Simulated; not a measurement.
# H8Na2Ga2, PBE: a self-consistent calculation at fixed positions

Program: an electronic-structure code (development build), plane waves with its own PAW datasets. The cell is strained, with displaced atoms. It was generated, and needn't be a real material.

## Input

Lengths are in Å, energies in eV and positions fractional. Keys for the starting density, mixing and convergence are left out.

```yaml
crystal:
  lattice:
    - [3.557663, 3.283582, 0.06441]
    - [3.589088, -3.317763, -0.02322]
    - [-0.041317, -0.095612, -7.073752]
  atoms:
    - { symbol: H, position: [0.172141, 0.172053, 0.742501] }
    - { symbol: H, position: [0.846682, 0.782715, 0.255858] }
    - { symbol: H, position: [0.207455, 0.197021, 0.261813] }
    - { symbol: H, position: [0.816314, 0.817421, 0.740298] }
    - { symbol: H, position: [0.682961, 0.300732, 0.549745] }
    - { symbol: H, position: [0.332126, 0.655543, 0.072013] }
    - { symbol: H, position: [0.28885, 0.723582, 0.444278] }
    - { symbol: H, position: [0.652803, 0.289027, 0.936286] }
    - { symbol: Na, position: [0.32256, 0.669414, 0.731416] }
    - { symbol: Na, position: [0.636784, 0.349019, 0.261328] }
    - { symbol: Ga, position: [0.861028, 0.168307, 0.737311] }
    - { symbol: Ga, position: [0.162685, 0.850434, 0.232124] }
kpoints:
  mp_grid: { grid: [4, 4, 3], shift: [0.0, 0.5, 0.0] }
magnetization:
  spin_polarized: false
scf:
  occupations: { method: fermi_dirac }
  lower_state_search: "off"
hamiltonian:
  pseudopotentials: { kind: paw }
  xc: pbe
basis:
  ecutwfc: 420
```

## Result

- Free energy: -10666.2017 eV per cell, -888.8501 eV per atom (its zero depends on the PAW datasets)
- Energy extrapolated to zero smearing: -10666.2017 eV per cell
- Valence electrons: 52
- k-points at the start of the run: 24
- Spin: not polarised

Electrons near each atom are the smooth valence density's integral over a sphere (radii in Å: H 0.66, Na 1.40, Ga 1.40). The spheres may overlap, only waves up to 11 Å⁻¹ are summed, and the values aren't ionic charges.

| Atom | Electrons |
|---|---|
| H 1 | 0.71 |
| H 2 | 0.67 |
| H 3 | 0.63 |
| H 4 | 0.64 |
| H 5 | 0.67 |
| H 6 | 0.65 |
| H 7 | 0.67 |
| H 8 | 0.62 |
| Na 9 | 8.22 |
| Na 10 | 8.22 |
| Ga 11 | 12.30 |
| Ga 12 | 12.28 |

Long-wave Fourier components of the smooth valence density, as the integral over the cell of the density times exp(-iG·r), in electrons:

| h k l | d, Å | Re | Im |
|---|---|---|---|
| 0 0 1 | 7.072 | -1.47 | -0.09 |
| 0 1 0 | 4.872 | 3.83 | -0.20 |
| 1 0 0 | 4.825 | 4.37 | -2.18 |
| 1 0 -1 | 4.038 | 6.39 | -3.98 |
| 0 1 1 | 4.034 | 6.88 | 1.30 |
| 0 1 -1 | 3.990 | -5.47 | 1.00 |
| 1 0 1 | 3.935 | -5.46 | 1.65 |
| 1 1 0 | 3.573 | 34.6 | -1.16 |
| 0 0 2 | 3.536 | -33.9 | -4.36 |
| 1 -1 0 | 3.300 | -11.6 | -1.40 |
| 1 1 -1 | 3.204 | -2.27 | 0.23 |
| 1 1 1 | 3.174 | 0.24 | 0.29 |
| 1 -1 -1 | 3.021 | 29.0 | 0.36 |
| 1 -1 1 | 2.960 | -27.3 | -3.32 |

This state isn't known to be the ground state.
